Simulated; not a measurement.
# BiN2Th2, PBE: a self-consistent calculation at fixed positions

Program: an electronic-structure code (development build), plane waves with its own PAW datasets. The cell matches entry 2106253 of the Crystallography Open Database, at 0.973 times its volume per atom.

## Input

Lengths are in Å, energies in eV and positions fractional. Keys for the starting density, mixing and convergence are left out.

```yaml
crystal:
  lattice:
    - [0.0, 4.037307, 0.0]
    - [4.037307, 0.0, 0.0]
    - [2.018653, 2.018653, -6.747009]
  atoms:
    - { symbol: Bi, position: [0.0, 0.0, 0.0] }
    - { symbol: "N", position: [0.25, 0.75, 0.5] }
    - { symbol: "N", position: [0.75, 0.25, 0.5] }
    - { symbol: Th, position: [0.344, 0.344, 0.312] }
    - { symbol: Th, position: [0.656, 0.656, 0.688] }
kpoints:
  mp_grid: { grid: [5, 5, 3], shift: [0.5, 0.5, 0.5] }
magnetization:
  spin_polarized: false
scf:
  occupations: { method: fermi_dirac }
  lower_state_search: "off"
hamiltonian:
  pseudopotentials: { kind: paw }
  xc: pbe
basis:
  ecutwfc: 420
```

## Result

- Free energy: -39638.8161 eV per cell, -7927.7632 eV per atom (its zero depends on the PAW datasets)
- Energy extrapolated to zero smearing: -39638.7595 eV per cell
- Valence electrons: 49
- k-points at the start of the run: 24
- Spin: not polarised

Electrons near each atom are the smooth valence density's integral over a sphere (radii in Å: Bi 1.40, N 1.02, Th 1.40). The spheres may overlap, only waves up to 11 Å⁻¹ are summed, and the values aren't ionic charges.

| Atom | Electrons |
|---|---|
| Bi 1 | 12.96 |
| N 2 | 4.92 |
| N 3 | 4.92 |
| Th 4 | 8.66 |
| Th 5 | 8.66 |

Long-wave Fourier components of the smooth valence density, as its integral over the cell times exp(-iG·r), in electrons:

| h k l | d, Å | Re | Im |
|---|---|---|---|
| 0 0 1 | 6.747 | -3.65 | 0.00 |
| 0 1 0 | 3.868 | 3.55 | 0.00 |
| 0 1 1 | 3.868 | 3.55 | 0.00 |
| 1 0 0 | 3.868 | 3.55 | 0.00 |
| 1 0 1 | 3.868 | 3.55 | 0.00 |
| 0 0 2 | 3.373 | 9.79 | 0.00 |
| 0 1 2 | 3.005 | 15.5 | 0.00 |
| 0 1 -1 | 3.005 | 15.5 | 0.00 |
| 1 0 2 | 3.005 | 15.5 | 0.00 |
| 1 0 -1 | 3.005 | 15.5 | 0.00 |
| 1 1 1 | 2.855 | 7.69 | 0.00 |
| 1 -1 0 | 2.855 | 7.69 | 0.00 |
| 1 1 0 | 2.629 | 10.7 | 0.00 |
| 1 1 2 | 2.629 | 10.7 | 0.00 |

This state isn't known to be the ground state.
